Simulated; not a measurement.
# Mn4InGe4Ni2, PBE: a self-consistent calculation at fixed positions

Program: an electronic-structure code (development build), plane waves with its own PAW datasets. The cell is a known structure type with other elements put in, then strained and with its atoms displaced. It was generated, and needn't be a real material.

## Input

Lengths are in Å, energies in eV and positions fractional. Keys for the starting density, mixing and convergence are left out.

```yaml
crystal:
  lattice:
    - [0.024243, 3.827008, -0.02595]
    - [6.95117, -1.869236, -0.042358]
    - [2.068573, 0.053734, -5.954784]
  atoms:
    - { symbol: Mn, position: [0.44333, 0.803503, 0.359978] }
    - { symbol: Mn, position: [0.57933, 0.180339, 0.630021] }
    - { symbol: Mn, position: [0.347354, 0.681988, 0.950404] }
    - { symbol: Mn, position: [0.681099, 0.314119, 0.06912] }
    - { symbol: In, position: [0.984398, 0.009187, 0.008717] }
    - { symbol: Ge, position: [0.2078, 0.430344, 0.755453] }
    - { symbol: Ge, position: [0.800433, 0.591585, 0.261904] }
    - { symbol: Ge, position: [0.058115, 0.120975, 0.327224] }
    - { symbol: Ge, position: [0.931759, 0.86468, 0.648231] }
    - { symbol: Ni, position: [0.2374, 0.428951, 0.347021] }
    - { symbol: Ni, position: [0.812505, 0.571935, 0.615455] }
kpoints:
  mp_grid: { grid: [5, 3, 3], shift: [0.5, 0.5, 0.0] }
magnetization:
  spin_polarized: false
scf:
  occupations: { method: fermi_dirac }
  lower_state_search: "off"
hamiltonian:
  pseudopotentials: { kind: paw }
  xc: pbe
basis:
  ecutwfc: 420
```

## Result

- Free energy: -50046.9832 eV per cell, -4549.7257 eV per atom (its zero depends on the PAW datasets)
- Energy extrapolated to zero smearing: -50046.6603 eV per cell
- Valence electrons: 165
- k-points at the start of the run: 23
- Spin: not polarised

Electrons near each atom are the smooth valence density's integral over a sphere (radii in Å: Mn 1.40, In 1.40, Ge 1.40, Ni 1.38). The spheres may overlap, only waves up to 11 Å⁻¹ are summed, and the values aren't ionic charges.

| Atom | Electrons |
|---|---|
| Mn 1 | 14.47 |
| Mn 2 | 14.15 |
| Mn 3 | 14.43 |
| Mn 4 | 14.42 |
| In 5 | 11.67 |
| Ge 6 | 13.43 |
| Ge 7 | 13.64 |
| Ge 8 | 13.56 |
| Ge 9 | 13.42 |
| Ni 10 | 18.27 |
| Ni 11 | 18.53 |

Long-wave Fourier components of the smooth valence density, as its integral over the cell times exp(-iG·r), in electrons:

| h k l | d, Å | Re | Im |
|---|---|---|---|
| 0 1 0 | 6.559 | -24.4 | 2.15 |
| 0 0 1 | 5.938 | -17.4 | -6.34 |
| 0 1 1 | 5.394 | 1.00 | -2.71 |
| 0 1 -1 | 3.812 | 8.38 | -3.93 |
| 1 0 0 | 3.681 | 8.91 | 2.83 |
| 1 -1 0 | 3.666 | 8.72 | 3.81 |
| 0 2 1 | 3.393 | -6.98 | 2.98 |
| 1 0 1 | 3.290 | -11.0 | -1.79 |
| 0 2 0 | 3.280 | 5.18 | -4.58 |
| 1 -1 -1 | 3.239 | -19.4 | 12.1 |
| 0 1 2 | 3.127 | 5.67 | 0.36 |
| 1 -1 1 | 3.013 | 4.93 | 1.20 |
| 1 0 -1 | 2.988 | 3.25 | -4.99 |
| 0 0 2 | 2.969 | -10.4 | -2.77 |

This state isn't known to be the ground state.
